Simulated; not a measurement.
# Se2SbRb, a composed functional: a self-consistent calculation at fixed positions

Program: an electronic-structure code (development build), plane waves with its own PAW datasets. The cell is a known structure type with other elements put in, at an estimated volume. It was generated, and needn't be a real material.

## Input

Lengths are in Å, energies in eV and positions fractional. Keys for the starting density, mixing and convergence are left out.

```yaml
crystal:
  lattice:
    - [4.184806, 0.0, 0.0]
    - [-2.092403, 3.624153, 0.0]
    - [0.0, -2.416099, 7.976944]
  atoms:
    - { symbol: Se, position: [0.23179, 0.46358, 0.69537] }
    - { symbol: Se, position: [0.76821, 0.53642, 0.30463] }
    - { symbol: Sb, position: [0.5, 0.0, 0.5] }
    - { symbol: Rb, position: [0.0, 0.0, 0.0] }
kpoints:
  mp_grid: { grid: [5, 5, 3], shift: [0.0, 0.5, 0.5] }
magnetization:
  spin_polarized: false
scf:
  occupations: { method: gaussian, width: 0.0117 }
  lower_state_search: "off"
hamiltonian:
  pseudopotentials: { kind: paw }
  xc: { exchange: { rpw86: 0.66, b88: 0.34 }, correlation: vwn5 }
basis:
  ecutwfc: 420
```

## Result

- Free energy: -20991.9157 eV per cell, -5247.9789 eV per atom (its zero depends on the PAW datasets)
- Energy extrapolated to zero smearing: -20991.9157 eV per cell
- Valence electrons: 56
- k-points at the start of the run: 24
- Spin: not polarised

Electrons near each atom are the smooth valence density's integral over a sphere (radii in Å: Se 1.40, Sb 1.40, Rb 1.40). The spheres may overlap, only waves up to 11 Å⁻¹ are summed, and the values aren't ionic charges.

| Atom | Electrons |
|---|---|
| Se 1 | 15.07 |
| Se 2 | 15.07 |
| Sb 3 | 12.89 |
| Rb 4 | 7.44 |

Long-wave Fourier components of the smooth valence density, as the integral over the cell of the density times exp(-iG·r), in electrons:

| h k l | d, Å | Re | Im |
|---|---|---|---|
| 0 0 1 | 7.977 | -16.0 | 0.00 |
| 0 0 2 | 3.989 | -3.63 | 0.00 |
| 0 1 -1 | 3.583 | -2.16 | 0.00 |
| 1 0 0 | 3.583 | -2.16 | 0.00 |
| 1 -1 0 | 3.583 | -2.16 | 0.00 |
| 0 1 0 | 3.469 | -8.53 | 0.00 |
| 1 0 -1 | 3.469 | -8.53 | 0.00 |
| 1 -1 1 | 3.469 | -8.53 | 0.00 |
| 0 1 -2 | 3.100 | 33.6 | 0.00 |
| 1 0 1 | 3.100 | 33.6 | 0.00 |
| 1 -1 -1 | 3.100 | 33.6 | 0.00 |
| 0 1 1 | 2.889 | 6.93 | 0.00 |
| 1 0 -2 | 2.889 | 6.93 | 0.00 |
| 1 -1 2 | 2.889 | 6.93 | 0.00 |

This state isn't known to be the ground state.
